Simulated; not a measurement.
# Co4F12, a composed functional: a self-consistent calculation at fixed positions

Program: an electronic-structure code (development build), plane waves with its own PAW datasets. The cell is a known structure type with other elements put in, at an estimated volume. It was generated, and needn't be a real material.

## Input

Lengths are in Å, energies in eV and positions fractional. Keys for the starting density, mixing and convergence are left out.

```yaml
crystal:
  lattice:
    - [2.373679, 1.370445, 4.101369]
    - [0.0, -2.740889, 4.101369]
    - [7.121037, -4.111334, 0.0]
  atoms:
    - { symbol: Co, position: [0.0, 0.0, 0.0], spin: 3.0 }
    - { symbol: Co, position: [0.5, 0.5, 0.5], spin: 3.0 }
    - { symbol: Co, position: [0.25, 0.25, 0.25], spin: 3.0 }
    - { symbol: Co, position: [0.75, 0.75, 0.75], spin: 3.0 }
    - { symbol: F, position: [0.0174, 0.2325, 0.125] }
    - { symbol: F, position: [0.5174, 0.7325, 0.625] }
    - { symbol: F, position: [0.4287, 0.8212, 0.9288] }
    - { symbol: F, position: [0.9287, 0.3212, 0.4288] }
    - { symbol: F, position: [0.42875, 0.82115, 0.32125] }
    - { symbol: F, position: [0.92875, 0.32115, 0.82125] }
    - { symbol: F, position: [0.4826, 0.2675, 0.375] }
    - { symbol: F, position: [0.9826, 0.7675, 0.875] }
    - { symbol: F, position: [0.0713, 0.6788, 0.5712] }
    - { symbol: F, position: [0.5713, 0.1788, 0.0712] }
    - { symbol: F, position: [0.07125, 0.67885, 0.17875] }
    - { symbol: F, position: [0.57125, 0.17885, 0.67875] }
kpoints:
  mp_grid: { grid: [5, 5, 3], shift: [0.0, 0.0, 0.0] }
magnetization:
  spin_polarized: true
scf:
  occupations: { method: fermi_dirac }
hamiltonian:
  pseudopotentials: { kind: paw }
  xc:
    exchange: { pbe: { weight: 1.0, kappa: 0.673, mu: 0.1581 } }
    correlation: { pbe: { weight: 1.0, beta: 0.0778 } }
basis:
  ecutwfc: 420
```

## Result

- Free energy: -30006.5510 eV per cell, -1875.4094 eV per atom (its zero depends on the PAW datasets)
- Energy extrapolated to zero smearing: -30006.4686 eV per cell
- Valence electrons: 152
- k-points at the start of the run: 38
- Spin: collinear, with every site's spin moment under 0.01 μB

Electrons near each atom are the smooth valence density's integral over a sphere (radii in Å: Co 1.39, F 0.96). The spheres may overlap, only waves up to 11 Å⁻¹ are summed, and the values aren't ionic charges.

| Atom | Electrons |
|---|---|
| Co 1 | 18.95 |
| Co 2 | 18.95 |
| Co 3 | 18.94 |
| Co 4 | 18.94 |
| F 5 | 6.77 |
| F 6 | 6.77 |
| F 7 | 6.77 |
| F 8 | 6.77 |
| F 9 | 6.77 |
| F 10 | 6.77 |
| F 11 | 6.77 |
| F 12 | 6.77 |
| F 13 | 6.77 |
| F 14 | 6.77 |
| F 15 | 6.77 |
| F 16 | 6.77 |

Long-wave Fourier components of the smooth valence density, as its integral over the cell times exp(-iG·r), in electrons:

| h k l | d, Å | Re | Im |
|---|---|---|---|
| 1 1 0 | 4.101 | 0.05 | 0.00 |
| 1 0 -1 | 3.418 | 65.1 | 0.00 |
| 0 1 -1 | 3.418 | 65.1 | 0.00 |
| 1 1 2 | 3.418 | 65.1 | 0.00 |
| 1 2 1 | 2.463 | 33.5 | 0.00 |
| 1 1 -2 | 2.463 | 33.5 | 0.00 |
| 2 1 1 | 2.463 | 33.5 | 0.00 |
| 0 1 3 | 2.374 | 18.4 | 0.00 |
| 1 -1 0 | 2.374 | 18.4 | 0.00 |
| 1 0 3 | 2.374 | 18.4 | 0.00 |
| 1 0 -3 | 2.054 | -36.4 | 0.00 |
| 2 0 0 | 2.054 | 36.3 | 0.00 |
| 0 2 0 | 2.054 | -36.4 | 0.00 |
| 1 2 3 | 2.054 | 36.3 | 0.00 |

This state isn't known to be the ground state.
